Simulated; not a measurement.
# Cu4Zn2Sn2S8, RPBE +U: a self-consistent calculation at fixed positions

Program: an electronic-structure code (development build), plane waves with its own PAW datasets. The cell is a slab in vacuum. It was generated, and needn't be a real material.

## Input

Lengths are in Å, energies in eV and positions fractional. Keys for the starting density, mixing and convergence are left out.

```yaml
crystal:
  lattice:
    - [6.839139, 0.0, 0.0]
    - [2.283693, 5.101802, 0.0]
    - [0.0, 0.0, 20.141423]
  atoms:
    - { symbol: Cu, position: [0.222292, 0.865327, 0.142167], spin: 0.87 }
    - { symbol: Cu, position: [0.598693, 0.733872, 0.391086], spin: -0.87 }
    - { symbol: Cu, position: [0.889138, 0.5493, 0.197138], spin: 0.87 }
    - { symbol: Cu, position: [0.222353, 0.389789, 0.448511], spin: -0.87 }
    - { symbol: Zn, position: [0.618323, 0.149369, 0.081507] }
    - { symbol: Zn, position: [0.978565, 0.047951, 0.325652] }
    - { symbol: Sn, position: [0.023229, 0.515901, 0.019624] }
    - { symbol: Sn, position: [0.373375, 0.310978, 0.269832] }
    - { symbol: S, position: [0.962642, 0.275293, 0.103689] }
    - { symbol: S, position: [0.339009, 0.061337, 0.363125] }
    - { symbol: S, position: [0.554541, 0.966685, 0.169287] }
    - { symbol: S, position: [0.902569, 0.834267, 0.417568] }
    - { symbol: S, position: [0.100785, 0.723082, 0.229286] }
    - { symbol: S, position: [0.522799, 0.497929, 0.480066] }
    - { symbol: S, position: [0.340885, 0.634569, 0.050256] }
    - { symbol: S, position: [0.714881, 0.447258, 0.28739] }
kpoints:
  mp_grid: { grid: [3, 4, 1], shift: [0.0, 0.0, 0.0] }
magnetization:
  spin_polarized: true
scf:
  occupations: { method: fermi_dirac }
  lower_state_search: "off"
hamiltonian:
  pseudopotentials: { kind: paw }
  xc: rpbe
  hubbard:
    projectors: all-electron-ortho-atomic
    sites: [{ species: Cu, l: d, u_eff: 3.82 }]
basis:
  ecutwfc: 420
```

## Result

- Free energy: -52479.7486 eV per cell, -3279.9843 eV per atom (its zero depends on the PAW datasets)
- Valence electrons: 176
- Spin: collinear
- Total spin moment of the cell: about -1.3 μB

Electrons near each atom are the smooth valence density's integral over a sphere (radii in Å: Cu 1.40, Zn 1.40, Sn 1.40, S 1.32). The spheres may overlap, only waves up to 11 Å⁻¹ are summed, and the values aren't ionic charges. The spin moments are the program's own, from other spheres that don't overlap.

| Atom | Electrons | Spin moment, μB |
|---|---|---|
| Cu 1 | 18.70 | 0.00 |
| Cu 2 | 18.73 | -0.08 |
| Cu 3 | 18.71 | 0.00 |
| Cu 4 | 18.17 | -0.09 |
| Zn 5 | 11.03 | 0.00 |
| Zn 6 | 11.15 | 0.00 |
| Sn 7 | 12.20 | 0.00 |
| Sn 8 | 12.14 | 0.00 |
| S 9 | 5.43 | 0.00 |
| S 10 | 5.53 | -0.02 |
| S 11 | 5.32 | 0.00 |
| S 12 | 5.16 | -0.11 |
| S 13 | 5.52 | 0.00 |
| S 14 | 4.99 | -0.56 |
| S 15 | 5.27 | 0.00 |
| S 16 | 5.28 | -0.01 |

Long-wave Fourier components of the smooth valence density, as its integral over the cell times exp(-iG·r), in electrons:

| h k l | d, Å | Re | Im |
|---|---|---|---|
| 0 0 1 | 20.141 | -0.01 | -112 |
| 0 0 2 | 10.071 | -0.61 | -1.36 |
| 0 0 3 | 6.714 | -9.06 | -41.0 |
| 1 0 0 | 6.242 | 8.39 | -14.7 |
| 1 0 1 | 5.963 | 13.6 | -4.30 |
| 1 0 -1 | 5.963 | 22.7 | 8.17 |
| 1 0 2 | 5.306 | -10.7 | -23.6 |
| 1 0 -2 | 5.306 | -2.06 | 3.46 |
| 0 1 0 | 5.102 | -21.7 | 8.92 |
| 1 1 0 | 5.101 | -21.2 | 0.49 |
| 0 0 4 | 5.035 | -11.7 | 18.4 |
| 0 1 1 | 4.946 | 13.3 | 6.61 |
| 0 1 -1 | 4.946 | -3.04 | -1.99 |
| 1 1 1 | 4.945 | 2.81 | 10.9 |

This state isn't known to be the ground state.
